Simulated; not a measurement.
# Br6GeNa2, PBE: a self-consistent calculation at fixed positions

Program: an electronic-structure code (development build), plane waves with its own PAW datasets. The cell is a known structure type with other elements put in, at an estimated volume. It was generated, and needn't be a real material.

## Input

Lengths are in Å, energies in eV and positions fractional. Keys for the starting density, mixing and convergence are left out.

```yaml
crystal:
  lattice:
    - [0.0, 4.920672, 4.920672]
    - [4.920672, 0.0, 4.920672]
    - [4.920672, 4.920672, 0.0]
  atoms:
    - { symbol: Br, position: [0.74535, 0.25465, 0.25465] }
    - { symbol: Br, position: [0.25465, 0.74535, 0.25465] }
    - { symbol: Br, position: [0.25465, 0.74535, 0.74535] }
    - { symbol: Br, position: [0.74535, 0.25465, 0.74535] }
    - { symbol: Br, position: [0.25465, 0.25465, 0.74535] }
    - { symbol: Br, position: [0.74535, 0.74535, 0.25465] }
    - { symbol: Ge, position: [0.5, 0.5, 0.5] }
    - { symbol: Na, position: [0.25, 0.25, 0.25] }
    - { symbol: Na, position: [0.75, 0.75, 0.75] }
kpoints:
  mp_grid: { grid: [3, 3, 3], shift: [0.0, 0.0, 0.0] }
magnetization:
  spin_polarized: false
scf:
  occupations: { method: fermi_dirac, width: 0.0325 }
  lower_state_search: "off"
hamiltonian:
  pseudopotentials: { kind: paw }
  xc: pbe
total_charge: 2
basis:
  ecutwfc: 420
```

## Result

- Free energy: -23980.8242 eV per cell, -2664.5360 eV per atom (its zero depends on the PAW datasets)
- Energy extrapolated to zero smearing: -23980.7946 eV per cell
- Valence electrons: 72
- k-points at the start of the run: 4
- Spin: not polarised

Electrons near each atom are the smooth valence density's integral over a sphere (radii in Å: Br 1.40, Ge 1.40, Na 1.40). The spheres may overlap, only waves up to 11 Å⁻¹ are summed, and the values aren't ionic charges.

| Atom | Electrons |
|---|---|
| Br 1 | 5.93 |
| Br 2 | 5.93 |
| Br 3 | 5.93 |
| Br 4 | 5.93 |
| Br 5 | 5.93 |
| Br 6 | 5.93 |
| Ge 7 | 13.13 |
| Na 8 | 8.08 |
| Na 9 | 8.08 |

Long-wave Fourier components of the smooth valence density, as its integral over the cell times exp(-iG·r), in electrons:

| h k l | d, Å | Re | Im |
|---|---|---|---|
| 0 0 1 | 5.682 | -13.2 | 0.00 |
| 0 1 0 | 5.682 | -13.2 | 0.00 |
| 1 0 0 | 5.682 | -13.2 | 0.00 |
| 1 1 1 | 5.682 | -13.2 | 0.00 |
| 0 1 1 | 4.921 | 6.27 | 0.00 |
| 1 0 1 | 4.921 | 6.27 | 0.00 |
| 1 1 0 | 4.921 | 6.27 | 0.00 |
| 0 1 -1 | 3.479 | 17.0 | 0.00 |
| 1 0 -1 | 3.479 | 17.0 | 0.00 |
| 1 1 2 | 3.479 | 17.0 | 0.00 |
| 1 2 1 | 3.479 | 17.0 | 0.00 |
| 1 -1 0 | 3.479 | 17.0 | 0.00 |
| 2 1 1 | 3.479 | 17.0 | 0.00 |
| 0 1 2 | 2.967 | -9.33 | 0.00 |

This state isn't known to be the ground state.
